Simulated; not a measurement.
# K4HgP2, PBEsol: a self-consistent calculation at fixed positions

Program: an electronic-structure code (development build), plane waves with its own PAW datasets. The cell matches entry 7222949 of the Crystallography Open Database, at 0.975 times its volume per atom.

## Input

Lengths are in Å, energies in eV and positions fractional. Keys for the starting density, mixing and convergence are left out.

```yaml
crystal:
  lattice:
    - [2.811342, 4.869387, 0.0]
    - [-2.811342, 4.869387, 0.0]
    - [0.0, -3.246255, 8.915717]
  atoms:
    - { symbol: K, position: [0.3891, 0.3891, 0.1673] }
    - { symbol: K, position: [0.6109, 0.6109, 0.8327] }
    - { symbol: Hg, position: [0.0, 0.0, 0.0] }
    - { symbol: P, position: [0.0883, 0.0883, 0.2649] }
    - { symbol: P, position: [0.9117, 0.9117, 0.7351] }
    - { symbol: K, position: [0.208, 0.208, 0.624] }
    - { symbol: K, position: [0.792, 0.792, 0.376] }
kpoints:
  mp_grid: { grid: [4, 4, 2], shift: [0.0, 0.0, 0.5] }
magnetization:
  spin_polarized: false
scf:
  occupations: { method: gaussian, width: 0.0804 }
  lower_state_search: "off"
hamiltonian:
  pseudopotentials: { kind: paw }
  xc: pbesol
basis:
  ecutwfc: 420
```

## Result

- Free energy: -21214.8282 eV per cell, -3030.6897 eV per atom (its zero depends on the PAW datasets)
- Energy extrapolated to zero smearing: -21214.8282 eV per cell
- Valence electrons: 66
- k-points at the start of the run: 10
- Spin: not polarised

Electrons near each atom are the smooth valence density's integral over a sphere (radii in Å: K 1.40, Hg 1.40, P 1.39). The spheres may overlap, only waves up to 11 Å⁻¹ are summed, and the values aren't ionic charges.

| Atom | Electrons |
|---|---|
| K 1 | 7.84 |
| K 2 | 7.84 |
| Hg 3 | 18.79 |
| P 4 | 4.42 |
| P 5 | 4.42 |
| K 6 | 7.84 |
| K 7 | 7.84 |

Long-wave Fourier components of the smooth valence density, as its integral over the cell times exp(-iG·r), in electrons:

| h k l | d, Å | Re | Im |
|---|---|---|---|
| 0 0 1 | 8.916 | 14.4 | 0.00 |
| 0 1 0 | 4.791 | 15.7 | 0.00 |
| 1 0 0 | 4.791 | 15.7 | 0.00 |
| 1 1 -1 | 4.791 | 15.7 | 0.00 |
| 0 1 -1 | 4.575 | 9.95 | 0.00 |
| 1 0 -1 | 4.575 | 9.95 | 0.00 |
| 1 1 0 | 4.575 | 9.95 | 0.00 |
| 0 0 2 | 4.458 | 2.45 | 0.00 |
| 0 1 1 | 3.936 | 5.92 | 0.00 |
| 1 0 1 | 3.936 | 5.92 | 0.00 |
| 1 1 -2 | 3.936 | 5.92 | 0.00 |
| 0 1 -2 | 3.601 | 31.7 | 0.00 |
| 1 0 -2 | 3.601 | 31.7 | 0.00 |
| 1 1 1 | 3.601 | 31.7 | 0.00 |

This state isn't known to be the ground state.
